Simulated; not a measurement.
# Te6Ta3, r2SCANh: a self-consistent calculation at fixed positions

Program: an electronic-structure code (development build), plane waves with its own PAW datasets. The cell is strained, with displaced atoms. It was generated, and needn't be a real material.

## Input

Lengths are in Å, energies in eV and positions fractional. Keys for the starting density, mixing and convergence are left out.

```yaml
crystal:
  lattice:
    - [0.013863, 3.71863, 0.003959]
    - [2.920592, -1.840198, 6.823119]
    - [6.472631, 0.017543, -6.976796]
  atoms:
    - { symbol: Te, position: [0.990506, 0.986145, 0.692071] }
    - { symbol: Te, position: [0.004499, 0.010486, 0.308311] }
    - { symbol: Ta, position: [0.628788, 0.278843, 0.289821] }
    - { symbol: Ta, position: [0.365805, 0.726353, 0.712648] }
    - { symbol: Te, position: [0.301418, 0.592037, 0.377897] }
    - { symbol: Te, position: [0.700246, 0.401065, 0.619481] }
    - { symbol: Ta, position: [0.99378, 0.997497, 0.001316] }
    - { symbol: Te, position: [0.650321, 0.296532, 0.012455] }
    - { symbol: Te, position: [0.35933, 0.708799, 0.989825] }
kpoints:
  mp_grid: { grid: [3, 2, 1], shift: [0, 0, 0] }
magnetization:
  spin_polarized: false
scf:
  occupations: { method: fermi_dirac }
hamiltonian:
  pseudopotentials: { kind: paw }
  xc: r2scanh
basis:
  ecutwfc: 500
```

## Result

The hybrid ran on the mesh above. Its free energy and density were then corrected to a 5×3×2 mesh, by adding the change that an r2SCAN run showed between the two meshes.

- Free energy: -71800.3282 eV per cell, -7977.8142 eV per atom (its zero depends on the PAW datasets)
- Valence electrons: 135
- k-points at the start of the run: 4
- Spin: not polarised

Electrons near each atom are the smooth valence density's integral over a sphere (radii in Å: Te 1.40, Ta 1.40). The spheres may overlap, only waves up to 11 Å⁻¹ are summed, and the values aren't ionic charges.

| Atom | Electrons |
|---|---|
| Te 1 | 14.22 |
| Te 2 | 14.20 |
| Ta 3 | 11.11 |
| Ta 4 | 11.10 |
| Te 5 | 14.18 |
| Te 6 | 14.15 |
| Ta 7 | 11.09 |
| Te 8 | 14.21 |
| Te 9 | 14.24 |

Long-wave Fourier components of the smooth valence density, as the integral over the cell of the density times exp(-iG·r), in electrons:

| h k l | d, Å | Re | Im |
|---|---|---|---|
| 0 0 1 | 8.699 | 3.60 | -0.43 |
| 0 1 -1 | 6.871 | 25.6 | 0.12 |
| 0 1 0 | 6.788 | 4.60 | 0.15 |
| 0 1 -2 | 4.608 | -6.53 | 0.13 |
| 0 1 1 | 4.533 | -2.28 | 1.32 |
| 0 0 2 | 4.349 | 0.12 | -0.17 |
| 0 2 -1 | 3.713 | -9.16 | 1.07 |
| 1 0 0 | 3.593 | -1.19 | 0.90 |
| 1 -1 0 | 3.580 | 0.90 | 0.31 |
| 1 -1 1 | 3.450 | -4.20 | -0.20 |
| 1 0 -1 | 3.446 | -2.85 | 0.12 |
| 0 2 -2 | 3.436 | -33.5 | -0.45 |
| 0 2 0 | 3.394 | 3.69 | 2.06 |
| 1 0 1 | 3.208 | -7.95 | 0.61 |

This state isn't known to be the ground state.
